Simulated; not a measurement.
# Na8Co2O6, PBE: a self-consistent calculation at fixed positions

Program: an electronic-structure code (development build), plane waves with its own PAW datasets. The cell is strained, with displaced atoms. It was generated, and needn't be a real material.

## Input

Lengths are in Å, energies in eV and positions fractional. Keys for the starting density, mixing and convergence are left out.

```yaml
crystal:
  lattice:
    - [8.020436, 0.014026, -0.002517]
    - [-2.209176, 5.73799, 0.015631]
    - [-0.005479, -2.815675, 4.985756]
  atoms:
    - { symbol: Na, position: [0.290345, 0.810618, 0.708953] }
    - { symbol: Na, position: [0.095939, 0.650717, 0.197521] }
    - { symbol: Na, position: [0.206265, 0.25808, 0.615062] }
    - { symbol: Co, position: [0.001607, 0.042688, 0.002062] }
    - { symbol: O, position: [0.859852, 0.670852, 0.989406] }
    - { symbol: O, position: [0.540958, 0.926196, 0.58238] }
    - { symbol: O, position: [0.079554, 0.313882, 0.312723] }
    - { symbol: Na, position: [0.811572, 0.815196, 0.381403] }
    - { symbol: Na, position: [0.61217, 0.665525, 0.746336] }
    - { symbol: Na, position: [0.364142, 0.4754, 0.242135] }
    - { symbol: Na, position: [0.686273, 0.241527, 0.903732] }
    - { symbol: O, position: [0.35453, 0.662667, 0.984035] }
    - { symbol: O, position: [0.039348, 0.884885, 0.66054] }
    - { symbol: O, position: [0.570453, 0.308256, 0.284924] }
    - { symbol: Na, position: [0.890396, 0.423703, 0.511843] }
    - { symbol: Co, position: [0.492737, 0.021127, 0.31691] }
kpoints:
  mp_grid: { grid: [3, 4, 4], shift: [0.5, 0.0, 0.0] }
magnetization:
  spin_polarized: false
scf:
  occupations: { method: fermi_dirac }
  lower_state_search: "off"
hamiltonian:
  pseudopotentials: { kind: paw }
  xc: pbe
basis:
  ecutwfc: 420
```

## Result

- Free energy: -25549.0166 eV per cell, -1596.8135 eV per atom (its zero depends on the PAW datasets)
- Energy extrapolated to zero smearing: -25548.7178 eV per cell
- Valence electrons: 142
- k-points at the start of the run: 26
- Spin: not polarised

Electrons near each atom are the smooth valence density's integral over a sphere (radii in Å: Na 1.40, Co 1.39, O 0.95). The spheres may overlap, only waves up to 11 Å⁻¹ are summed, and the values aren't ionic charges.

| Atom | Electrons |
|---|---|
| Na 1 | 8.57 |
| Na 2 | 8.44 |
| Na 3 | 8.47 |
| Co 4 | 17.42 |
| O 5 | 5.56 |
| O 6 | 5.64 |
| O 7 | 5.74 |
| Na 8 | 8.53 |
| Na 9 | 8.37 |
| Na 10 | 8.53 |
| Na 11 | 8.77 |
| O 12 | 5.57 |
| O 13 | 5.64 |
| O 14 | 5.63 |
| Na 15 | 8.58 |
| Co 16 | 17.12 |

Long-wave Fourier components of the smooth valence density, as its integral over the cell times exp(-iG·r), in electrons:

| h k l | d, Å | Re | Im |
|---|---|---|---|
| 1 0 0 | 7.340 | 1.56 | -2.23 |
| 1 -1 0 | 5.233 | -2.66 | 2.64 |
| 0 1 0 | 5.007 | 11.7 | 6.86 |
| 0 0 1 | 4.993 | -3.26 | -11.0 |
| 0 1 -1 | 4.948 | 11.3 | -0.74 |
| 1 0 -1 | 4.573 | 14.8 | -3.45 |
| 1 -1 1 | 4.549 | 12.4 | 9.49 |
| 1 0 1 | 3.792 | 9.11 | 5.90 |
| 2 -1 0 | 3.772 | 40.8 | -2.85 |
| 1 1 -1 | 3.767 | 9.95 | -10.1 |
| 2 0 0 | 3.670 | 21.3 | -2.24 |
| 1 1 0 | 3.527 | -1.37 | 1.46 |
| 2 0 -1 | 3.285 | -5.37 | 21.3 |
| 2 -1 1 | 3.280 | 26.5 | -7.02 |

This state isn't known to be the ground state.
